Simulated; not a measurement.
# Ru6Pr3Ge6, LDA: a self-consistent calculation at fixed positions

Program: an electronic-structure code (development build), plane waves with its own PAW datasets. The cell is a slab in vacuum. It was generated, and needn't be a real material.

## Input

Lengths are in Å, energies in eV and positions fractional. Keys for the starting density, mixing and convergence are left out.

```yaml
crystal:
  lattice:
    - [4.288506, 0.0, 0.0]
    - [2.140905, 5.483592, 0.0]
    - [0.0, 0.0, 20.680131]
  atoms:
    - { symbol: Ru, position: [0.231124, 0.597691, 0.049616] }
    - { symbol: Ru, position: [0.988307, 0.945155, 0.23566] }
    - { symbol: Ru, position: [0.864568, 0.245942, 0.41843] }
    - { symbol: Ru, position: [0.684132, 0.707057, 0.13929] }
    - { symbol: Ru, position: [0.461061, 0.078964, 0.324466] }
    - { symbol: Ru, position: [0.25422, 0.443239, 0.519133] }
    - { symbol: Pr, position: [0.962947, 0.13065, 0.083166] }
    - { symbol: Pr, position: [0.705357, 0.551873, 0.291359] }
    - { symbol: Pr, position: [0.635352, 0.796031, 0.469075] }
    - { symbol: Ge, position: [0.228078, 0.533597, 0.163813] }
    - { symbol: Ge, position: [0.033301, 0.901005, 0.367477] }
    - { symbol: Ge, position: [0.966989, 0.163099, 0.550426] }
    - { symbol: Ge, position: [0.665519, 0.756523, 0.019143] }
    - { symbol: Ge, position: [0.314734, 0.128285, 0.218318] }
    - { symbol: Ge, position: [0.301295, 0.460492, 0.396959] }
kpoints:
  mp_grid: { grid: [5, 4, 1], shift: [0.0, 0.5, 0.0] }
magnetization:
  spin_polarized: false
scf:
  occupations: { method: fermi_dirac, width: 0.0322 }
  lower_state_search: "off"
hamiltonian:
  pseudopotentials: { kind: paw }
  xc: lda
basis:
  ecutwfc: 420
```

## Result

- Free energy: -80096.9538 eV per cell, -5339.7969 eV per atom (its zero depends on the PAW datasets)
- Energy extrapolated to zero smearing: -80096.8455 eV per cell
- Valence electrons: 219
- k-points at the start of the run: 10
- Spin: not polarised

Electrons near each atom are the smooth valence density's integral over a sphere (radii in Å: Ru 1.40, Pr 1.40, Ge 1.40). The spheres may overlap, only waves up to 11 Å⁻¹ are summed, and the values aren't ionic charges.

| Atom | Electrons |
|---|---|
| Ru 1 | 15.23 |
| Ru 2 | 15.37 |
| Ru 3 | 15.39 |
| Ru 4 | 15.25 |
| Ru 5 | 15.37 |
| Ru 6 | 14.94 |
| Pr 7 | 10.35 |
| Pr 8 | 10.40 |
| Pr 9 | 10.42 |
| Ge 10 | 13.49 |
| Ge 11 | 13.67 |
| Ge 12 | 12.73 |
| Ge 13 | 13.16 |
| Ge 14 | 13.83 |
| Ge 15 | 13.45 |

Long-wave Fourier components of the smooth valence density, as its integral over the cell times exp(-iG·r), in electrons:

| h k l | d, Å | Re | Im |
|---|---|---|---|
| 0 0 1 | 20.680 | -24.6 | -115 |
| 0 0 2 | 10.340 | 22.5 | -6.72 |
| 0 0 3 | 6.893 | -9.57 | -24.7 |
| 0 1 0 | 5.484 | -0.76 | 5.81 |
| 0 1 1 | 5.300 | 1.40 | 28.7 |
| 0 1 -1 | 5.300 | -14.8 | 49.1 |
| 0 0 4 | 5.170 | 6.48 | -14.3 |
| 0 1 2 | 4.845 | -12.7 | 16.0 |
| 0 1 -2 | 4.845 | -40.4 | -10.2 |
| 0 1 3 | 4.291 | 29.5 | 32.1 |
| 0 1 -3 | 4.291 | 0.46 | -12.9 |
| 0 0 5 | 4.136 | 14.2 | 3.77 |
| 1 0 0 | 3.995 | 14.6 | -12.9 |
| 1 1 0 | 3.993 | -0.72 | 8.52 |

This state isn't known to be the ground state.
